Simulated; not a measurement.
# Pb4Pt3Ge4, revPBE: a self-consistent calculation at fixed positions

Program: an electronic-structure code (development build), plane waves with its own PAW datasets. The cell is a known structure type with other elements put in, then strained and with its atoms displaced. It was generated, and needn't be a real material.

## Input

Lengths are in Å, energies in eV and positions fractional. Keys for the starting density, mixing and convergence are left out.

```yaml
crystal:
  lattice:
    - [-0.100149, 0.00059, 4.640511]
    - [7.705249, -3.728577, 2.152559]
    - [7.756012, 3.6292, -2.486973]
  atoms:
    - { symbol: Pb, position: [0.679066, 0.976092, 0.334646] }
    - { symbol: Pb, position: [0.244159, 0.043396, 0.604117] }
    - { symbol: Pb, position: [0.312845, 0.385105, 0.952206] }
    - { symbol: Pb, position: [0.704511, 0.611615, 0.065104] }
    - { symbol: Pt, position: [0.451974, 0.373418, 0.365656] }
    - { symbol: Pt, position: [0.51797, 0.609405, 0.633422] }
    - { symbol: Pt, position: [0.048347, 0.019644, 0.988281] }
    - { symbol: Ge, position: [0.142627, 0.341349, 0.688386] }
    - { symbol: Ge, position: [0.810945, 0.684707, 0.313094] }
    - { symbol: Ge, position: [0.966101, 0.218399, 0.23925] }
    - { symbol: Ge, position: [0.032092, 0.765397, 0.793212] }
kpoints:
  mp_grid: { grid: [5, 3, 3], shift: [0.0, 0.5, 0.5] }
magnetization:
  spin_polarized: false
scf:
  occupations: { method: fermi_dirac }
  lower_state_search: "off"
hamiltonian:
  pseudopotentials: { kind: paw }
  xc: revpbe
basis:
  ecutwfc: 420
```

## Result

- Free energy: -102455.4699 eV per cell, -9314.1336 eV per atom (its zero depends on the PAW datasets)
- Energy extrapolated to zero smearing: -102455.3717 eV per cell
- Valence electrons: 166
- k-points at the start of the run: 23
- Spin: not polarised

Electrons near each atom are the smooth valence density's integral over a sphere (radii in Å: Pb 1.40, Pt 1.40, Ge 1.40). The spheres may overlap, only waves up to 11 Å⁻¹ are summed, and the values aren't ionic charges.

| Atom | Electrons |
|---|---|
| Pb 1 | 12.12 |
| Pb 2 | 12.10 |
| Pb 3 | 12.22 |
| Pb 4 | 12.16 |
| Pt 5 | 16.69 |
| Pt 6 | 16.68 |
| Pt 7 | 16.61 |
| Ge 8 | 12.71 |
| Ge 9 | 12.76 |
| Ge 10 | 13.07 |
| Ge 11 | 12.81 |

Long-wave Fourier components of the smooth valence density, as its integral over the cell times exp(-iG·r), in electrons:

| h k l | d, Å | Re | Im |
|---|---|---|---|
| 0 1 1 | 7.725 | -6.87 | -2.89 |
| 0 1 0 | 6.677 | -10.8 | -3.74 |
| 0 0 1 | 6.609 | -3.97 | -3.52 |
| 1 0 -1 | 4.495 | -12.5 | -7.28 |
| 1 1 0 | 4.390 | -1.00 | -5.60 |
| 0 2 1 | 4.245 | 0.09 | 1.58 |
| 0 1 2 | 4.193 | 8.71 | 2.03 |
| 1 1 -1 | 3.923 | 6.23 | -6.25 |
| 1 0 0 | 3.923 | 9.18 | -5.31 |
| 0 2 2 | 3.862 | 6.34 | -11.4 |
| 0 1 -1 | 3.679 | 14.9 | 5.62 |
| 1 -1 -1 | 3.561 | 2.51 | -3.30 |
| 1 0 -2 | 3.541 | -4.20 | -12.5 |
| 1 -1 -2 | 3.522 | 5.44 | -10.9 |

This state isn't known to be the ground state.
